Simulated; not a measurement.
# NaTaH3, r2SCAN: a self-consistent calculation at fixed positions

Program: an electronic-structure code (development build), plane waves with its own PAW datasets. The cell is a known structure type with other elements put in, then strained and with its atoms displaced. It was generated, and needn't be a real material.

## Input

Lengths are in Å, energies in eV and positions fractional. Keys for the starting density, mixing and convergence are left out.

```yaml
crystal:
  lattice:
    - [3.434582, -0.067627, 0.115519]
    - [-0.067627, 3.375049, 0.083386]
    - [0.115519, 0.083386, 3.428724]
  atoms:
    - { symbol: Na, position: [0.51013, 0.498225, 0.486873] }
    - { symbol: Ta, position: [0.983973, 0.024792, 0.966121] }
    - { symbol: H, position: [0.975584, 0.98521, 0.522664] }
    - { symbol: H, position: [0.489639, 0.97222, 0.99222] }
    - { symbol: H, position: [0.995714, 0.484552, 0.991319] }
kpoints:
  mp_grid: { grid: [5, 5, 5], shift: [0.5, 0.5, 0.5] }
magnetization:
  spin_polarized: false
scf:
  occupations: { method: fermi_dirac, width: 0.1294 }
  lower_state_search: "off"
hamiltonian:
  pseudopotentials: { kind: paw }
  xc: r2scan
basis:
  ecutwfc: 500
```

## Result

- Free energy: -11477.8468 eV per cell, -2295.5694 eV per atom (its zero depends on the PAW datasets)
- Energy extrapolated to zero smearing: -11477.7801 eV per cell
- Valence electrons: 25
- k-points at the start of the run: 63
- Spin: not polarised

Electrons near each atom are the smooth valence density's integral over a sphere (radii in Å: Na 1.40, Ta 1.40, H 0.66). The spheres may overlap, only waves up to 11 Å⁻¹ are summed, and the values aren't ionic charges.

| Atom | Electrons |
|---|---|
| Na 1 | 8.72 |
| Ta 2 | 11.93 |
| H 3 | 0.90 |
| H 4 | 0.85 |
| H 5 | 0.90 |

Long-wave Fourier components of the smooth valence density, as its integral over the cell times exp(-iG·r), in electrons:

| h k l | d, Å | Re | Im |
|---|---|---|---|
| 1 0 0 | 3.426 | 1.34 | 1.31 |
| 0 0 1 | 3.420 | 1.19 | 1.26 |
| 0 1 0 | 3.370 | 1.15 | -1.14 |
| 1 0 1 | 2.508 | 10.4 | 1.72 |
| 0 1 1 | 2.464 | 10.4 | 0.94 |
| 1 -1 0 | 2.455 | 10.3 | 0.99 |
| 1 1 0 | 2.353 | 9.97 | -0.65 |
| 1 0 -1 | 2.341 | 9.88 | -1.59 |
| 0 1 -1 | 2.341 | 9.61 | -2.21 |
| 1 1 1 | 2.018 | -3.35 | 0.11 |
| 1 -1 1 | 2.006 | -3.71 | 1.63 |
| 1 -1 -1 | 1.983 | -3.27 | 1.01 |
| 1 1 -1 | 1.868 | -3.42 | -0.40 |
| 2 0 0 | 1.713 | 8.28 | 0.09 |

This state isn't known to be the ground state.
